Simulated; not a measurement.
# O6Al2SbBi, r2SCAN: a self-consistent calculation at fixed positions

Program: an electronic-structure code (development build), plane waves with its own PAW datasets. The cell is a known structure type with other elements put in, then strained and with its atoms displaced. It was generated, and needn't be a real material.

## Input

Lengths are in Å, energies in eV and positions fractional. Keys for the starting density, mixing and convergence are left out.

```yaml
crystal:
  lattice:
    - [5.441338, 0.009717, 0.011315]
    - [2.714448, 4.677503, -0.092962]
    - [2.718077, 1.463799, 4.439168]
  atoms:
    - { symbol: O, position: [0.231679, 0.30755, 0.732637] }
    - { symbol: O, position: [0.720948, 0.243961, 0.288923] }
    - { symbol: O, position: [0.298956, 0.730485, 0.226291] }
    - { symbol: O, position: [0.767617, 0.694095, 0.273408] }
    - { symbol: O, position: [0.266755, 0.770541, 0.697029] }
    - { symbol: O, position: [0.706709, 0.273949, 0.770881] }
    - { symbol: Al, position: [0.262135, 0.256734, 0.251303] }
    - { symbol: Al, position: [0.735856, 0.758497, 0.739609] }
    - { symbol: Sb, position: [0.494395, 0.498342, 0.500455] }
    - { symbol: Bi, position: [0.012537, 0.994842, 0.987521] }
kpoints:
  mp_grid: { grid: [4, 4, 4], shift: [0.0, 0.0, 0.0] }
magnetization:
  spin_polarized: false
scf:
  occupations: { method: fermi_dirac }
  lower_state_search: "off"
hamiltonian:
  pseudopotentials: { kind: paw }
  xc: r2scan
basis:
  ecutwfc: 500
```

## Result

- Free energy: -23390.3243 eV per cell, -2339.0324 eV per atom (its zero depends on the PAW datasets)
- Energy extrapolated to zero smearing: -23390.2699 eV per cell
- Valence electrons: 72
- k-points at the start of the run: 36
- Spin: not polarised

Electrons near each atom are the smooth valence density's integral over a sphere (radii in Å: O 0.95, Al 1.40, Sb 1.40, Bi 1.40). The spheres may overlap, only waves up to 11 Å⁻¹ are summed, and the values aren't ionic charges.

| Atom | Electrons |
|---|---|
| O 1 | 5.94 |
| O 2 | 5.96 |
| O 3 | 5.90 |
| O 4 | 5.87 |
| O 5 | 6.01 |
| O 6 | 5.86 |
| Al 7 | 1.67 |
| Al 8 | 1.68 |
| Sb 9 | 15.89 |
| Bi 10 | 13.44 |

Long-wave Fourier components of the smooth valence density, as its integral over the cell times exp(-iG·r), in electrons:

| h k l | d, Å | Re | Im |
|---|---|---|---|
| 0 1 0 | 4.469 | -4.78 | 0.22 |
| 0 0 1 | 4.463 | -3.57 | 0.74 |
| 1 1 1 | 4.409 | -2.32 | -0.15 |
| 1 0 0 | 4.403 | -4.11 | -1.17 |
| 1 0 1 | 3.890 | 28.0 | 1.02 |
| 1 1 0 | 3.885 | 28.2 | -0.25 |
| 0 1 1 | 3.755 | 27.4 | 0.89 |
| 0 1 -1 | 2.778 | 7.77 | -0.89 |
| 2 1 1 | 2.721 | 7.46 | 1.45 |
| 1 2 1 | 2.703 | 7.83 | 0.81 |
| 1 1 2 | 2.702 | 7.58 | 0.21 |
| 1 -1 0 | 2.701 | 6.88 | -1.16 |
| 1 0 -1 | 2.697 | 6.92 | -1.12 |
| 1 -1 1 | 2.351 | -1.70 | -0.07 |

This state isn't known to be the ground state.
